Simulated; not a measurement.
# Se4Mn2, PBE with spin-orbit coupling: a self-consistent calculation at fixed positions

Program: an electronic-structure code (development build), plane waves with its own PAW datasets. The cell is a known structure type with other elements put in, at an estimated volume. It was generated, and needn't be a real material.

## Input

Lengths are in Å, energies in eV and positions fractional. Keys for the starting density, mixing and convergence are left out.

```yaml
crystal:
  lattice:
    - [1.62072, 2.807167, 0.0]
    - [-1.62072, 2.807167, 0.0]
    - [0.0, 0.0, 12.717325]
  atoms:
    - { symbol: Se, position: [0.3333, 0.3334, 0.625] }
    - { symbol: Se, position: [0.6666, 0.6667, 0.125] }
    - { symbol: Se, position: [0.3333, 0.3334, 0.875] }
    - { symbol: Se, position: [0.6667, 0.6667, 0.375] }
    - { symbol: Mn, position: [0.3333, 0.3334, 0.25], spin: 4.5, spin_axis: [0.0, 0.0, 1.0] }
    - { symbol: Mn, position: [0.6666, 0.6667, 0.75], spin: 4.5, spin_axis: [0.0, 0.0, 1.0] }
kpoints:
  mp_grid: { grid: [6, 6, 2], shift: [0.0, 0.0, 0.5] }
magnetization:
  noncollinear: true
  spin_orbit: true
scf:
  occupations: { method: fermi_dirac, width: 0.0162 }
hamiltonian:
  pseudopotentials: { kind: paw_fr }
  xc: pbe
basis:
  ecutwfc: 420
```

## Result

- Free energy: -29676.8646 eV per cell, -4946.1441 eV per atom (its zero depends on the PAW datasets)
- Energy extrapolated to zero smearing: -29676.8621 eV per cell
- Valence electrons: 94
- k-points at the start of the run: 72
- Spin: spinor wavefunctions
- Total spin moment of the cell: about (0.0, 0.0, 2.2) μB

Electrons near each atom are the smooth valence density's integral over a sphere (radii in Å: Se 1.40, Mn 1.40). The spheres may overlap, only waves up to 11 Å⁻¹ are summed, and the values aren't ionic charges. The spin moments are the program's own, under a smooth weight round each atom that overlaps its neighbours', so an atom can show some of a neighbour's spin and they needn't add up to the total.

| Atom | Electrons | Spin moment (x, y, z), μB |
|---|---|---|
| Se 1 | 15.04 | 0.00, 0.00, -0.10 |
| Se 2 | 15.04 | 0.00, 0.00, -0.10 |
| Se 3 | 15.04 | 0.00, 0.00, -0.10 |
| Se 4 | 15.04 | 0.00, 0.00, -0.10 |
| Mn 5 | 14.72 | 0.00, 0.00, 1.31 |
| Mn 6 | 14.72 | 0.00, 0.00, 1.31 |

Long-wave Fourier components of the smooth valence density, as the integral over the cell of the density times exp(-iG·r), in electrons:

| h k l | d, Å | Re | Im |
|---|---|---|---|
| 0 0 2 | 6.359 | -27.3 | 0.00 |
| 0 0 4 | 3.179 | -23.4 | 0.00 |
| 0 1 0 | 2.807 | -30.8 | 0.01 |
| 1 0 0 | 2.807 | -30.8 | -0.01 |
| 1 1 0 | 2.807 | -30.8 | 0.00 |
| 0 1 1 | 2.741 | 8.03 | 0.00 |
| 0 1 -1 | 2.741 | -8.03 | 0.00 |
| 1 0 1 | 2.741 | 8.03 | 0.00 |
| 1 0 -1 | 2.741 | -8.04 | 0.00 |
| 1 1 1 | 2.741 | -8.02 | 0.00 |
| 1 1 -1 | 2.741 | 8.03 | -0.01 |
| 0 1 2 | 2.568 | 9.30 | 0.00 |
| 0 1 -2 | 2.568 | 9.30 | 0.00 |
| 1 0 2 | 2.568 | 9.30 | 0.01 |

This state isn't known to be the ground state.
